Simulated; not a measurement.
# CoO3Ca2Cl2Li2, LDA: a self-consistent calculation at fixed positions

Program: an electronic-structure code (development build), plane waves with its own PAW datasets. The cell is a stack of two films. It was generated, and needn't be a real material.

## Input

Lengths are in Å, energies in eV and positions fractional. Keys for the starting density, mixing and convergence are left out.

```yaml
crystal:
  lattice:
    - [3.350543, -0.005859, 0.008146]
    - [0.092734, 3.345278, -0.00619]
    - [0.044068, -0.034815, 18.181039]
  atoms:
    - { symbol: Co, position: [0.605987, 0.906586, 0.300626] }
    - { symbol: O, position: [0.201296, 0.30707, 0.304724] }
    - { symbol: O, position: [0.797601, 0.941665, 0.200438] }
    - { symbol: Ca, position: [0.204318, 0.3964, 0.173122] }
    - { symbol: Ca, position: [0.262858, 0.456226, 0.44554] }
    - { symbol: O, position: [0.773658, 0.954915, 0.397823] }
    - { symbol: Cl, position: [0.46442, 0.875075, 0.661284] }
    - { symbol: Cl, position: [0.454023, 0.832942, 0.852664] }
    - { symbol: Li, position: [0.928365, 0.425862, 0.757772] }
    - { symbol: Li, position: [0.965461, 0.418542, 0.949668] }
kpoints:
  mp_grid: { grid: [5, 5, 1], shift: [0.5, 0.0, 0.0] }
magnetization:
  spin_polarized: false
scf:
  occupations: { method: fermi_dirac }
  lower_state_search: "off"
hamiltonian:
  pseudopotentials: { kind: paw }
  xc: lda
basis:
  ecutwfc: 420
```

## Result

- Free energy: -12771.5875 eV per cell, -1277.1588 eV per atom (its zero depends on the PAW datasets)
- Energy extrapolated to zero smearing: -12771.4742 eV per cell
- Valence electrons: 75
- k-points at the start of the run: 13
- Spin: not polarised

Electrons near each atom are the smooth valence density's integral over a sphere (radii in Å: Co 1.39, O 0.95, Ca 1.40, Cl 1.28, Li 1.40). The spheres may overlap, only waves up to 11 Å⁻¹ are summed, and the values aren't ionic charges.

| Atom | Electrons |
|---|---|
| Co 1 | 16.94 |
| O 2 | 5.48 |
| O 3 | 5.63 |
| Ca 4 | 8.68 |
| Ca 5 | 8.42 |
| O 6 | 5.58 |
| Cl 7 | 6.10 |
| Cl 8 | 6.16 |
| Li 9 | 2.32 |
| Li 10 | 2.28 |

Long-wave Fourier components of the smooth valence density, as its integral over the cell times exp(-iG·r), in electrons:

| h k l | d, Å | Re | Im |
|---|---|---|---|
| 0 0 1 | 18.181 | -11.5 | -27.6 |
| 0 0 2 | 9.090 | -24.3 | 16.0 |
| 0 0 3 | 6.060 | 4.09 | 6.23 |
| 0 0 4 | 4.545 | -3.85 | 6.20 |
| 0 0 5 | 3.636 | -4.40 | -5.19 |
| 1 0 0 | 3.349 | -9.89 | 0.19 |
| 0 1 0 | 3.345 | 9.23 | 5.21 |
| 1 0 1 | 3.297 | 9.50 | 0.95 |
| 0 1 -1 | 3.292 | -1.06 | 5.97 |
| 1 0 -1 | 3.291 | 1.29 | -1.41 |
| 0 1 1 | 3.288 | -6.58 | -9.47 |
| 1 0 2 | 3.148 | 2.54 | -12.2 |
| 0 1 -2 | 3.143 | -8.69 | -10.0 |
| 1 0 -2 | 3.138 | 11.7 | -0.39 |

This state isn't known to be the ground state.
